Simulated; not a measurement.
# Ba2Ti2O6, r2SCAN +U: a self-consistent calculation at fixed positions

Program: an electronic-structure code (development build), plane waves with its own PAW datasets. The cell matches entry 1559964 of the Crystallography Open Database, at 1.030 times its volume per atom.

## Input

Lengths are in Å, energies in eV and positions fractional. Keys for the starting density, mixing and convergence are left out.

```yaml
crystal:
  lattice:
    - [4.03001287, 4.03001287, 0.0]
    - [0.0, 4.03001287, 4.06288534]
    - [4.03001287, 0.0, 4.06288534]
  atoms:
    - { symbol: Ba, position: [0.0, 0.0, 0.0] }
    - { symbol: Ba, position: [0.5, 0.5, 0.5] }
    - { symbol: Ti, position: [0.239, 0.261, 0.261], spin: 1.0 }
    - { symbol: Ti, position: [0.739, 0.761, 0.761], spin: -1.0 }
    - { symbol: O, position: [0.0105, 0.4895, 0.4895] }
    - { symbol: O, position: [0.5105, 0.9895, 0.9895] }
    - { symbol: O, position: [0.006, 0.994, 0.494] }
    - { symbol: O, position: [0.506, 0.494, 0.994] }
    - { symbol: O, position: [0.006, 0.494, 0.994] }
    - { symbol: O, position: [0.506, 0.994, 0.494] }
kpoints:
  mp_grid: { grid: [4, 4, 4], shift: [0.0, 0.5, 0.5] }
magnetization:
  spin_polarized: true
scf:
  occupations: { method: cold, width: 0.0348 }
hamiltonian:
  pseudopotentials: { kind: paw }
  xc: r2scan
  hubbard:
    projectors: all-electron-ortho-atomic
    sites: [{ species: Ti, l: d, u_eff: 4.35 }]
total_charge: -2
basis:
  ecutwfc: 500
```

## Result

- Free energy: -20335.3726 eV per cell, -2033.5373 eV per atom (its zero depends on the PAW datasets)
- Energy extrapolated to zero smearing: -20335.3726 eV per cell
- Valence electrons: 82
- k-points at the start of the run: 32 (the crystal's symmetry wasn't imposed)
- Spin: collinear
- Total spin moment of the cell: about 0.0 μB

Electrons near each atom are the smooth valence density's integral over a sphere (radii in Å: Ba 1.40, Ti 1.40, O 0.95). The spheres may overlap, only waves up to 11 Å⁻¹ are summed, and the values aren't ionic charges. The spin moments are the program's own, from other spheres that don't overlap.

| Atom | Electrons | Spin moment, μB |
|---|---|---|
| Ba 1 | 7.51 | 0.00 |
| Ba 2 | 7.51 | 0.00 |
| Ti 3 | 11.88 | 0.65 |
| Ti 4 | 11.88 | -0.65 |
| O 5 | 5.85 | -0.01 |
| O 6 | 5.85 | 0.01 |
| O 7 | 5.82 | 0.00 |
| O 8 | 5.82 | 0.00 |
| O 9 | 5.83 | 0.00 |
| O 10 | 5.83 | 0.00 |

Long-wave Fourier components of the smooth valence density, as its integral over the cell times exp(-iG·r), in electrons:

| h k l | d, Å | Re | Im |
|---|---|---|---|
| 0 0 1 | 4.666 | 0.00 | 0.02 |
| 0 1 0 | 4.666 | 0.00 | -0.02 |
| 1 0 0 | 4.666 | 0.00 | -0.02 |
| 1 1 1 | 4.666 | 0.00 | -0.02 |
| 0 1 1 | 4.063 | -17.5 | 2.24 |
| 1 0 1 | 4.030 | -17.4 | 0.00 |
| 1 1 0 | 4.030 | -17.3 | 0.00 |
| 1 0 -1 | 2.861 | 11.2 | 3.15 |
| 1 1 2 | 2.861 | 11.2 | -3.15 |
| 1 2 1 | 2.861 | 11.2 | -3.15 |
| 1 -1 0 | 2.861 | 11.2 | 3.15 |
| 0 1 -1 | 2.850 | 11.1 | 0.00 |
| 2 1 1 | 2.850 | 11.1 | 0.00 |
| 0 1 2 | 2.446 | -0.02 | -0.09 |

This state isn't known to be the ground state.
